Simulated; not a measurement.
# Al2MnSnS4, r2SCAN with spin-orbit coupling: a self-consistent calculation at fixed positions

Program: an electronic-structure code (development build), plane waves with its own PAW datasets. The cell is a known structure type with other elements put in, then strained and with its atoms displaced. It was generated, and needn't be a real material.

## Input

Lengths are in Å, energies in eV and positions fractional. Keys for the starting density, mixing and convergence are left out.

```yaml
crystal:
  lattice:
    - [-3.700571, 3.58437, 3.042118]
    - [3.624222, -3.581227, 2.947613]
    - [3.677554, 3.55821, -3.038382]
  atoms:
    - { symbol: Al, position: [0.515192, 0.011943, 0.515049] }
    - { symbol: Al, position: [0.975937, 0.466117, 0.48955] }
    - { symbol: Mn, position: [0.496582, 0.490738, 0.974252] }
    - { symbol: Sn, position: [0.00196, 0.018534, 0.998496] }
    - { symbol: S, position: [0.426046, 0.444191, 0.3744] }
    - { symbol: S, position: [0.576087, 0.921974, 0.983271] }
    - { symbol: S, position: [0.05689, 0.049148, 0.639621] }
    - { symbol: S, position: [0.918253, 0.571387, 0.000164] }
kpoints:
  mp_grid: { grid: [4, 4, 4], shift: [0.0, 0.0, 0.0] }
magnetization:
  noncollinear: true
  spin_orbit: true
scf:
  occupations: { method: fermi_dirac }
hamiltonian:
  pseudopotentials: { kind: paw_fr }
  xc: r2scan
basis:
  ecutwfc: 500
```

## Result

- Free energy: -14632.1806 eV per cell, -1829.0226 eV per atom (its zero depends on the PAW datasets)
- Energy extrapolated to zero smearing: -14632.0755 eV per cell
- Valence electrons: 59
- k-points at the start of the run: 36
- Spin: spinor wavefunctions, with every site's spin moment under 0.01 μB

Electrons near each atom are the smooth valence density's integral over a sphere (radii in Å: Al 1.40, Mn 1.40, Sn 1.40, S 1.32). The spheres may overlap, only waves up to 11 Å⁻¹ are summed, and the values aren't ionic charges.

| Atom | Electrons |
|---|---|
| Al 1 | 1.68 |
| Al 2 | 1.67 |
| Mn 3 | 14.52 |
| Sn 4 | 12.61 |
| S 5 | 5.34 |
| S 6 | 5.45 |
| S 7 | 5.45 |
| S 8 | 5.39 |

Long-wave Fourier components of the smooth valence density, as its integral over the cell times exp(-iG·r), in electrons:

| h k l | d, Å | Re | Im |
|---|---|---|---|
| 1 -1 0 | 5.122 | 24.7 | 1.12 |
| 0 0 1 | 5.089 | 23.6 | 2.96 |
| 1 0 -1 | 4.688 | -1.32 | 2.36 |
| 1 0 0 | 4.591 | -1.87 | 0.62 |
| 0 1 -1 | 4.587 | -1.64 | -0.46 |
| 0 1 0 | 4.574 | -2.05 | -1.28 |
| 1 -1 -1 | 3.650 | 13.8 | -1.62 |
| 1 -1 1 | 3.571 | 14.0 | 2.24 |
| 1 1 -1 | 2.994 | 8.59 | -2.49 |
| 2 -1 -1 | 2.890 | -2.20 | -4.11 |
| 1 0 -2 | 2.877 | -2.30 | 10.3 |
| 2 -1 0 | 2.848 | -2.08 | -6.33 |
| 1 -2 0 | 2.835 | -2.38 | 8.45 |
| 0 1 -2 | 2.834 | -2.41 | 7.90 |

A later search on this cell and these settings reached a lower state, so the state above isn't the ground state.
